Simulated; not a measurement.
# S3Pb2Rb2, PBE: a self-consistent calculation at fixed positions

Program: an electronic-structure code (development build), plane waves with its own PAW datasets. The cell is a known structure type with other elements put in, then strained and with its atoms displaced. It was generated, and needn't be a real material.

## Input

Lengths are in Å, energies in eV and positions fractional. Keys for the starting density, mixing and convergence are left out.

```yaml
crystal:
  lattice:
    - [3.324993, 5.745233, 0.024325]
    - [-3.335389, 5.751235, 0.006206]
    - [0.018451, -3.817573, 5.506905]
  atoms:
    - { symbol: S, position: [0.999979, 0.997674, 0.491747] }
    - { symbol: S, position: [0.504319, 0.977911, 0.478724] }
    - { symbol: S, position: [0.9863, 0.496445, 0.491163] }
    - { symbol: Pb, position: [0.247834, 0.257338, 0.730861] }
    - { symbol: Pb, position: [0.757389, 0.764984, 0.306901] }
    - { symbol: Rb, position: [0.977433, 0.009264, 0.999822] }
    - { symbol: Rb, position: [0.474544, 0.509513, 0.507154] }
kpoints:
  mp_grid: { grid: [4, 4, 3], shift: [0.5, 0.0, 0.0] }
magnetization:
  spin_polarized: false
scf:
  occupations: { method: fermi_dirac }
  lower_state_search: "off"
hamiltonian:
  pseudopotentials: { kind: paw }
  xc: pbe
basis:
  ecutwfc: 420
```

## Result

- Free energy: -33051.5890 eV per cell, -4721.6556 eV per atom (its zero depends on the PAW datasets)
- Energy extrapolated to zero smearing: -33051.5874 eV per cell
- Valence electrons: 64
- k-points at the start of the run: 24
- Spin: not polarised

Electrons near each atom are the smooth valence density's integral over a sphere (radii in Å: S 1.32, Pb 1.40, Rb 1.40). The spheres may overlap, only waves up to 11 Å⁻¹ are summed, and the values aren't ionic charges.

| Atom | Electrons |
|---|---|
| S 1 | 5.65 |
| S 2 | 5.99 |
| S 3 | 5.85 |
| Pb 4 | 12.36 |
| Pb 5 | 12.92 |
| Rb 6 | 7.47 |
| Rb 7 | 7.48 |

Long-wave Fourier components of the smooth valence density, as its integral over the cell times exp(-iG·r), in electrons:

| h k l | d, Å | Re | Im |
|---|---|---|---|
| 0 0 1 | 5.517 | -19.8 | -0.26 |
| 1 0 0 | 5.451 | 5.51 | 0.44 |
| 0 1 0 | 5.443 | 5.31 | 0.62 |
| 1 1 -1 | 5.421 | 8.89 | 0.03 |
| 0 1 -1 | 4.736 | -12.4 | -1.45 |
| 1 1 0 | 4.733 | -12.7 | 2.04 |
| 1 0 -1 | 4.710 | -12.6 | -0.50 |
| 1 0 1 | 3.372 | 22.2 | -1.20 |
| 0 1 1 | 3.359 | 22.1 | -4.60 |
| 1 1 -2 | 3.350 | 21.2 | 3.77 |
| 1 -1 0 | 3.330 | 22.6 | 3.09 |
| 1 2 -1 | 3.324 | 22.5 | 0.08 |
| 2 1 -1 | 3.319 | 22.1 | 3.36 |
| 1 1 1 | 2.875 | 5.94 | 0.14 |

This state isn't known to be the ground state.
